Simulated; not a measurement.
# Tm2O8As2, r2SCAN: a self-consistent calculation at fixed positions

Program: an electronic-structure code (development build), plane waves with its own PAW datasets. The cell is a known structure type with other elements put in, then strained and with its atoms displaced. It was generated, and needn't be a real material.

## Input

Lengths are in Å, energies in eV and positions fractional. Keys for the starting density, mixing and convergence are left out.

```yaml
crystal:
  lattice:
    - [-3.986316, 3.800833, 3.050273]
    - [4.098507, -3.926534, 3.320918]
    - [3.746117, 3.686335, -3.193281]
  atoms:
    - { symbol: Tm, position: [0.890402, 0.09883, 0.731982] }
    - { symbol: Tm, position: [0.06445, 0.837366, 0.229703] }
    - { symbol: O, position: [0.616149, 0.204968, 0.417207] }
    - { symbol: O, position: [0.211696, 0.285034, 0.602047] }
    - { symbol: O, position: [0.257227, 0.200884, 0.089687] }
    - { symbol: O, position: [0.208673, 0.624017, 0.919147] }
    - { symbol: O, position: [0.34889, 0.764271, 0.538929] }
    - { symbol: O, position: [0.778429, 0.328484, 0.036601] }
    - { symbol: O, position: [0.740952, 0.763953, 0.937517] }
    - { symbol: O, position: [0.804779, 0.765696, 0.452407] }
    - { symbol: As, position: [0.585551, 0.344216, 0.241184] }
    - { symbol: As, position: [0.357002, 0.588285, 0.723396] }
kpoints:
  mp_grid: { grid: [4, 4, 4], shift: [0.0, 0.5, 0.5] }
magnetization:
  spin_polarized: false
scf:
  occupations: { method: fermi_dirac }
  lower_state_search: standard
hamiltonian:
  pseudopotentials: { kind: paw }
  xc: r2scan
basis:
  ecutwfc: 500
```

## Result

- Free energy: -40123.4862 eV per cell, -3343.6239 eV per atom (its zero depends on the PAW datasets)
- Energy extrapolated to zero smearing: -40123.1077 eV per cell
- Valence electrons: 124
- k-points at the start of the run: 32
- Spin: not polarised

Electrons near each atom are the smooth valence density's integral over a sphere (radii in Å: Tm 1.40, O 0.95, As 1.40). The spheres may overlap, only waves up to 11 Å⁻¹ are summed, and the values aren't ionic charges.

| Atom | Electrons |
|---|---|
| Tm 1 | 20.69 |
| Tm 2 | 20.71 |
| O 3 | 5.83 |
| O 4 | 5.98 |
| O 5 | 5.89 |
| O 6 | 5.67 |
| O 7 | 5.63 |
| O 8 | 5.51 |
| O 9 | 5.71 |
| O 10 | 5.61 |
| As 11 | 16.02 |
| As 12 | 16.28 |

Long-wave Fourier components of the smooth valence density, as its integral over the cell times exp(-iG·r), in electrons:

| h k l | d, Å | Re | Im |
|---|---|---|---|
| 1 -1 0 | 5.580 | 11.6 | 0.46 |
| 0 0 1 | 5.247 | -0.94 | 0.76 |
| 0 1 0 | 5.018 | 5.31 | 1.16 |
| 0 1 -1 | 4.937 | -8.39 | 0.75 |
| 1 0 -1 | 4.863 | 4.17 | -1.05 |
| 1 0 0 | 4.759 | 11.8 | 0.48 |
| 1 -1 -1 | 3.915 | 62.4 | -10.9 |
| 1 -1 1 | 3.736 | -62.3 | -4.02 |
| 1 1 -1 | 3.183 | -10.5 | -4.38 |
| 1 -2 0 | 3.171 | 5.79 | -2.49 |
| 1 -2 1 | 3.101 | -5.19 | -1.66 |
| 2 -1 -1 | 3.046 | 4.59 | -4.51 |
| 0 1 1 | 3.001 | -0.39 | -1.60 |
| 2 -1 0 | 2.977 | 14.1 | 2.35 |

This state isn't known to be the ground state.
